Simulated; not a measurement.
# Pb2Fe4O8, PBE +U: a self-consistent calculation at fixed positions

Program: an electronic-structure code (development build), plane waves with its own PAW datasets. The cell is a known structure type with other elements put in, at an estimated volume. It was generated, and needn't be a real material.

## Input

Lengths are in Å, energies in eV and positions fractional. Keys for the starting density, mixing and convergence are left out.

```yaml
crystal:
  lattice:
    - [-8.40779146, 0.0, 0.0]
    - [0.0, 0.0, 5.03990338]
    - [0.0, 4.58959175, 2.51995118]
  atoms:
    - { symbol: Pb, position: [0.75, 0.9704, 0.0598], spin: 0.0 }
    - { symbol: Pb, position: [0.25, 0.0302, 0.9402], spin: 0.0 }
    - { symbol: Fe, position: [0.9459, 0.361, 0.3434], spin: 4.0 }
    - { symbol: Fe, position: [0.0541, 0.7044, 0.6566], spin: 4.0 }
    - { symbol: Fe, position: [0.5541, 0.361, 0.3434], spin: 4.0 }
    - { symbol: Fe, position: [0.4459, 0.7044, 0.6566], spin: -4.0 }
    - { symbol: O, position: [0.9436, 0.9969, 0.3816], spin: 0.0 }
    - { symbol: O, position: [0.0564, 0.3785, 0.6184], spin: 0.0 }
    - { symbol: O, position: [0.5564, 0.9969, 0.3816], spin: 0.0 }
    - { symbol: O, position: [0.4436, 0.3785, 0.6184], spin: 0.0 }
    - { symbol: O, position: [0.0, 0.6412, 0.0], spin: 0.0 }
    - { symbol: O, position: [0.5, 0.6412, 0.0], spin: 0.0 }
    - { symbol: O, position: [0.75, 0.4678, 0.3698], spin: 0.0 }
    - { symbol: O, position: [0.25, 0.8376, 0.6302], spin: 0.0 }
kpoints:
  mp_grid: { grid: [2, 4, 4], shift: [0.0, 0.0, 0.0] }
magnetization:
  spin_polarized: true
scf:
  occupations: { method: cold, width: 0.0109 }
hamiltonian:
  pseudopotentials: { kind: paw }
  xc: pbe
  hubbard:
    projectors: all-electron-ortho-atomic
    sites: [{ species: Fe, l: d, u_eff: 3.72 }]
basis:
  ecutwfc: 420
```

## Result

- Free energy: -46261.8333 eV per cell, -3304.4167 eV per atom (its zero depends on the PAW datasets)
- Energy extrapolated to zero smearing: -46261.8333 eV per cell
- Valence electrons: 140
- k-points at the start of the run: 20
- Spin: collinear
- Total spin moment of the cell: about 0.0 μB

Electrons near each atom are the smooth valence density's integral over a sphere (radii in Å: Pb 1.40, Fe 1.40, O 0.95). The spheres may overlap, only waves up to 11 Å⁻¹ are summed, and the values aren't ionic charges. The spin moments are the program's own, from other spheres that don't overlap.

| Atom | Electrons | Spin moment, μB |
|---|---|---|
| Pb 1 | 11.89 | 0.00 |
| Pb 2 | 11.89 | 0.00 |
| Fe 3 | 17.64 | -3.29 |
| Fe 4 | 17.64 | 3.29 |
| Fe 5 | 17.64 | 3.29 |
| Fe 6 | 17.64 | -3.29 |
| O 7 | 5.84 | -0.01 |
| O 8 | 5.84 | 0.01 |
| O 9 | 5.84 | 0.01 |
| O 10 | 5.84 | -0.01 |
| O 11 | 5.85 | 0.00 |
| O 12 | 5.85 | 0.00 |
| O 13 | 5.85 | 0.00 |
| O 14 | 5.85 | 0.00 |

Long-wave Fourier components of the smooth valence density, as its integral over the cell times exp(-iG·r), in electrons:

| h k l | d, Å | Re | Im |
|---|---|---|---|
| 0 0 1 | 4.590 | -23.0 | 0.00 |
| 0 1 0 | 4.418 | -10.9 | 9.63 |
| 0 1 1 | 4.418 | -10.9 | 9.63 |
| 2 0 0 | 4.204 | 37.0 | 0.00 |
| 1 0 1 | 4.029 | 33.5 | 0.00 |
| 1 0 -1 | 4.029 | -33.5 | 0.00 |
| 1 1 0 | 3.911 | 14.0 | -4.61 |
| 1 -1 0 | 3.911 | -14.0 | -4.61 |
| 1 1 1 | 3.911 | -14.0 | 4.61 |
| 1 -1 -1 | 3.911 | 14.0 | 4.61 |
| 2 0 1 | 3.100 | -28.7 | 0.00 |
| 2 0 -1 | 3.100 | -28.7 | 0.00 |
| 2 1 0 | 3.045 | -32.9 | 2.87 |
| 2 -1 0 | 3.045 | -32.9 | -2.87 |

This state isn't known to be the ground state.
